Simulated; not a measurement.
# Mg4Zn4Ag8, PBE: a self-consistent calculation at fixed positions

Program: an electronic-structure code (development build), plane waves with its own PAW datasets. The cell is strained, with displaced atoms. It was generated, and needn't be a real material.

## Input

Lengths are in Å, energies in eV and positions fractional. Keys for the starting density, mixing and convergence are left out.

```yaml
crystal:
  lattice:
    - [-6.583335, 3.158013, 3.541155]
    - [3.103026, -3.053257, 6.60027]
    - [3.30302, 3.204896, -0.024178]
  atoms:
    - { symbol: Mg, position: [0.991288, 0.977791, 0.99056] }
    - { symbol: Mg, position: [0.005203, 0.50253, 0.506208] }
    - { symbol: Mg, position: [0.530555, 0.785501, 0.254968] }
    - { symbol: Mg, position: [0.49376, 0.235639, 0.758776] }
    - { symbol: Zn, position: [0.244796, 0.352878, 0.098986] }
    - { symbol: Zn, position: [0.259996, 0.901382, 0.664921] }
    - { symbol: Zn, position: [0.780485, 0.153859, 0.394027] }
    - { symbol: Zn, position: [0.738815, 0.600024, 0.847187] }
    - { symbol: Ag, position: [0.172168, 0.187711, 0.568879] }
    - { symbol: Ag, position: [0.118829, 0.698433, 0.014944] }
    - { symbol: Ag, position: [0.637467, 0.911472, 0.81679] }
    - { symbol: Ag, position: [0.602288, 0.435122, 0.330014] }
    - { symbol: Ag, position: [0.346254, 0.568237, 0.760381] }
    - { symbol: Ag, position: [0.407035, 0.040865, 0.206465] }
    - { symbol: Ag, position: [0.875733, 0.265015, 0.993564] }
    - { symbol: Ag, position: [0.852985, 0.822505, 0.459433] }
kpoints:
  mp_grid: { grid: [3, 3, 4], shift: [0.5, 0.0, 0.5] }
magnetization:
  spin_polarized: false
scf:
  occupations: { method: fermi_dirac }
  lower_state_search: "off"
hamiltonian:
  pseudopotentials: { kind: paw }
  xc: pbe
basis:
  ecutwfc: 420
```

## Result

- Free energy: -81695.7155 eV per cell, -5105.9822 eV per atom (its zero depends on the PAW datasets)
- Energy extrapolated to zero smearing: -81695.6365 eV per cell
- Valence electrons: 240
- k-points at the start of the run: 18
- Spin: not polarised

Electrons near each atom are the smooth valence density's integral over a sphere (radii in Å: Mg 1.40, Zn 1.40, Ag 1.40). The spheres may overlap, only waves up to 11 Å⁻¹ are summed, and the values aren't ionic charges.

| Atom | Electrons |
|---|---|
| Mg 1 | 9.14 |
| Mg 2 | 8.96 |
| Mg 3 | 9.35 |
| Mg 4 | 9.10 |
| Zn 5 | 11.22 |
| Zn 6 | 11.28 |
| Zn 7 | 11.32 |
| Zn 8 | 11.15 |
| Ag 9 | 18.22 |
| Ag 10 | 18.13 |
| Ag 11 | 18.19 |
| Ag 12 | 18.09 |
| Ag 13 | 18.12 |
| Ag 14 | 18.19 |
| Ag 15 | 18.18 |
| Ag 16 | 18.17 |

Long-wave Fourier components of the smooth valence density, as its integral over the cell times exp(-iG·r), in electrons:

| h k l | d, Å | Re | Im |
|---|---|---|---|
| 0 1 0 | 7.861 | 9.56 | 0.06 |
| 1 0 0 | 7.662 | -4.80 | 0.08 |
| 1 -1 0 | 5.806 | 3.39 | 4.51 |
| 1 1 0 | 5.214 | -5.57 | 3.74 |
| 1 0 -1 | 4.444 | -8.92 | -10.0 |
| 0 0 1 | 4.369 | 6.99 | 8.46 |
| 0 2 0 | 3.930 | -6.01 | 4.84 |
| 1 -1 -1 | 3.929 | -8.85 | 5.02 |
| 0 1 -1 | 3.861 | 9.66 | 8.09 |
| 2 0 0 | 3.831 | -14.9 | 1.44 |
| 1 1 -1 | 3.810 | 16.9 | 5.07 |
| 0 1 1 | 3.778 | -18.4 | 1.62 |
| 1 -2 0 | 3.660 | -7.55 | 2.55 |
| 2 -1 0 | 3.599 | -7.86 | 8.17 |

This state isn't known to be the ground state.
